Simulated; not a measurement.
# S4Li2Nb2, revPBE +U: a self-consistent calculation at fixed positions

Program: an electronic-structure code (development build), plane waves with its own PAW datasets. The cell is strained, with displaced atoms. It was generated, and needn't be a real material.

## Input

Lengths are in Å, energies in eV and positions fractional. Keys for the starting density, mixing and convergence are left out.

```yaml
crystal:
  lattice:
    - [1.748411, 3.01461, -0.066683]
    - [-1.64975, 2.957648, -0.050754]
    - [-0.061689, -0.262579, 13.092412]
  atoms:
    - { symbol: S, position: [0.326184, 0.337837, 0.126247] }
    - { symbol: S, position: [0.658351, 0.657753, 0.633313] }
    - { symbol: S, position: [0.319567, 0.346196, 0.371906] }
    - { symbol: S, position: [0.659139, 0.650897, 0.865777] }
    - { symbol: Li, position: [0.01128, 0.028261, 0.995146] }
    - { symbol: Li, position: [0.016117, 0.00338, 0.501226] }
    - { symbol: Nb, position: [0.969781, 0.031069, 0.248123] }
    - { symbol: Nb, position: [0.000852, 0.00781, 0.754198] }
kpoints:
  mp_grid: { grid: [6, 6, 2], shift: [0.0, 0.5, 0.5] }
magnetization:
  spin_polarized: false
scf:
  occupations: { method: fermi_dirac }
  lower_state_search: "off"
hamiltonian:
  pseudopotentials: { kind: paw }
  xc: revpbe
  hubbard:
    projectors: all-electron-ortho-atomic
    sites: [{ species: Nb, l: d, u_eff: 0.69 }]
basis:
  ecutwfc: 420
```

## Result

- Free energy: -13151.5385 eV per cell, -1643.9423 eV per atom (its zero depends on the PAW datasets)
- Energy extrapolated to zero smearing: -13151.5376 eV per cell
- Valence electrons: 56
- k-points at the start of the run: 36
- Spin: not polarised

Electrons near each atom are the smooth valence density's integral over a sphere (radii in Å: S 1.32, Li 1.40, Nb 1.40). The spheres may overlap, only waves up to 11 Å⁻¹ are summed, and the values aren't ionic charges.

| Atom | Electrons |
|---|---|
| S 1 | 5.49 |
| S 2 | 5.50 |
| S 3 | 5.47 |
| S 4 | 5.61 |
| Li 5 | 2.75 |
| Li 6 | 2.72 |
| Nb 7 | 11.31 |
| Nb 8 | 11.48 |

Eigenvalues of the Hubbard occupation matrices (for one spin):

- Nb 7 4d: 0.34 0.35 0.43 0.45 0.53
- Nb 8 4d: 0.34 0.37 0.43 0.46 0.55

Long-wave Fourier components of the smooth valence density, as the integral over the cell of the density times exp(-iG·r), in electrons:

| h k l | d, Å | Re | Im |
|---|---|---|---|
| 0 0 1 | 13.084 | 0.50 | 0.43 |
| 0 0 2 | 6.542 | -18.4 | 0.43 |
| 0 0 3 | 4.362 | -1.00 | -0.53 |
| 0 0 4 | 3.271 | 6.53 | -0.46 |
| 1 0 0 | 2.995 | 11.8 | 0.63 |
| 1 1 0 | 2.983 | 12.3 | -1.44 |
| 1 0 -1 | 2.937 | 5.36 | 0.32 |
| 1 1 -1 | 2.934 | -6.72 | -0.75 |
| 0 1 0 | 2.911 | 10.9 | -1.99 |
| 1 0 1 | 2.902 | -4.83 | -0.14 |
| 1 1 1 | 2.884 | 6.96 | 0.22 |
| 0 1 -1 | 2.849 | 6.92 | -0.46 |
| 0 1 1 | 2.834 | -6.39 | -0.38 |
| 1 1 -2 | 2.756 | -8.56 | -0.30 |

This state isn't known to be the ground state.
